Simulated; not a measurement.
# Se2Ni3, HSE06: a self-consistent calculation at fixed positions

Program: an electronic-structure code (development build), plane waves with its own PAW datasets. The cell is strained, with displaced atoms. It was generated, and needn't be a real material.

## Input

Lengths are in Å, energies in eV and positions fractional. Keys for the starting density, mixing and convergence are left out.

```yaml
crystal:
  lattice:
    - [4.185788, 0.037188, -0.043239]
    - [-0.0103, 4.26425, -0.093129]
    - [-0.091145, -0.142971, 4.198708]
  atoms:
    - { symbol: Se, position: [0.326088, 0.206074, 0.295523], spin: 0.0 }
    - { symbol: Se, position: [0.709021, 0.760059, 0.715903], spin: 0.0 }
    - { symbol: Ni, position: [0.530579, 0.300794, 0.701655], spin: 2.0 }
    - { symbol: Ni, position: [0.721823, 0.473371, 0.27081], spin: -2.0 }
    - { symbol: Ni, position: [0.25411, 0.750789, 0.531985], spin: 2.0 }
kpoints:
  mp_grid: { grid: [3, 3, 3], shift: [0, 0, 0] }
magnetization:
  spin_polarized: true
scf:
  occupations: { method: fermi_dirac }
hamiltonian:
  pseudopotentials: { kind: paw }
  xc: hse06
basis:
  ecutwfc: 420
```

## Result

The hybrid ran on the mesh above. Its free energy and density were then corrected to a 4×4×4 mesh, by adding the change that a PBE run showed between the two meshes.

- Free energy: -28452.1312 eV per cell, -5690.4262 eV per atom (its zero depends on the PAW datasets)
- Valence electrons: 86
- k-points at the start of the run: 14
- Spin: collinear
- Total spin moment of the cell: about -0.2 μB

Electrons near each atom are the smooth valence density's integral over a sphere (radii in Å: Se 1.40, Ni 1.38). The spheres may overlap, only waves up to 11 Å⁻¹ are summed, and the values aren't ionic charges. The spin moments are the program's own, from other spheres that don't overlap.

| Atom | Electrons | Spin moment, μB |
|---|---|---|
| Se 1 | 16.09 | -0.01 |
| Se 2 | 15.87 | 0.00 |
| Ni 3 | 18.98 | 0.01 |
| Ni 4 | 18.46 | -0.14 |
| Ni 5 | 18.37 | -0.02 |

Long-wave Fourier components of the smooth valence density, as its integral over the cell times exp(-iG·r), in electrons:

| h k l | d, Å | Re | Im |
|---|---|---|---|
| 0 1 0 | 4.259 | -15.8 | -1.37 |
| 0 0 1 | 4.193 | -28.2 | 2.71 |
| 1 0 0 | 4.184 | -27.5 | 3.73 |
| 0 1 -1 | 3.075 | 15.5 | -15.8 |
| 1 0 -1 | 3.010 | 12.6 | 19.7 |
| 1 1 0 | 2.992 | 3.83 | -1.33 |
| 1 -1 0 | 2.977 | 6.39 | -30.8 |
| 1 0 1 | 2.916 | 0.98 | 2.88 |
| 0 1 1 | 2.908 | -10.9 | -1.38 |
| 1 1 -1 | 2.510 | 8.21 | -5.32 |
| 1 -1 1 | 2.446 | -1.97 | 7.27 |
| 1 -1 -1 | 2.409 | 17.1 | 5.14 |
| 1 1 1 | 2.367 | -27.1 | 2.32 |
| 0 2 0 | 2.129 | -24.8 | 7.10 |

This state isn't known to be the ground state.
